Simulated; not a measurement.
# BP, PBE: a self-consistent calculation at fixed positions

Program: an electronic-structure code (development build), plane waves with its own PAW datasets. The cell is a known structure type with other elements put in, at an estimated volume. It was generated, and needn't be a real material.

## Input

Lengths are in Å, energies in eV and positions fractional. Keys for the starting density, mixing and convergence are left out.

```yaml
crystal:
  lattice:
    - [0.0, 2.422718, 2.422718]
    - [2.422718, 0.0, 2.422718]
    - [2.422718, 2.422718, 0.0]
  atoms:
    - { symbol: B, position: [0.0, 0.0, 0.0] }
    - { symbol: P, position: [0.25, 0.25, 0.25] }
kpoints:
  mp_grid: { grid: [6, 6, 6], shift: [0.0, 0.0, 0.0] }
magnetization:
  spin_polarized: false
scf:
  occupations: { method: fermi_dirac }
  lower_state_search: "off"
hamiltonian:
  pseudopotentials: { kind: paw }
  xc: pbe
basis:
  ecutwfc: 420
```

## Result

- Free energy: -912.0522 eV per cell, -456.0261 eV per atom (its zero depends on the PAW datasets)
- Energy extrapolated to zero smearing: -912.0521 eV per cell
- Valence electrons: 8
- k-points at the start of the run: 16
- Spin: not polarised

Electrons near each atom are the smooth valence density's integral over a sphere (radii in Å: B 1.15, P 1.39). The spheres may overlap, only waves up to 11 Å⁻¹ are summed, and the values aren't ionic charges.

| Atom | Electrons |
|---|---|
| B 1 | 2.82 |
| P 2 | 4.75 |

Long-wave Fourier components of the smooth valence density, as its integral over the cell times exp(-iG·r), in electrons:

| h k l | d, Å | Re | Im |
|---|---|---|---|
| 0 0 1 | 2.797 | 1.25 | -1.49 |
| 0 1 0 | 2.797 | 1.25 | -1.49 |
| 1 0 0 | 2.797 | 1.25 | -1.49 |
| 1 1 1 | 2.797 | 1.25 | 1.49 |
| 0 1 1 | 2.423 | -0.08 | 0.00 |
| 1 0 1 | 2.423 | -0.08 | 0.00 |
| 1 1 0 | 2.423 | -0.08 | 0.00 |
| 0 1 -1 | 1.713 | 0.16 | 0.00 |
| 1 0 -1 | 1.713 | 0.16 | 0.00 |
| 1 1 2 | 1.713 | 0.16 | 0.00 |
| 1 2 1 | 1.713 | 0.16 | 0.00 |
| 1 -1 0 | 1.713 | 0.16 | 0.00 |
| 2 1 1 | 1.713 | 0.16 | 0.00 |
| 0 1 2 | 1.461 | -0.06 | -0.24 |

This state isn't known to be the ground state.
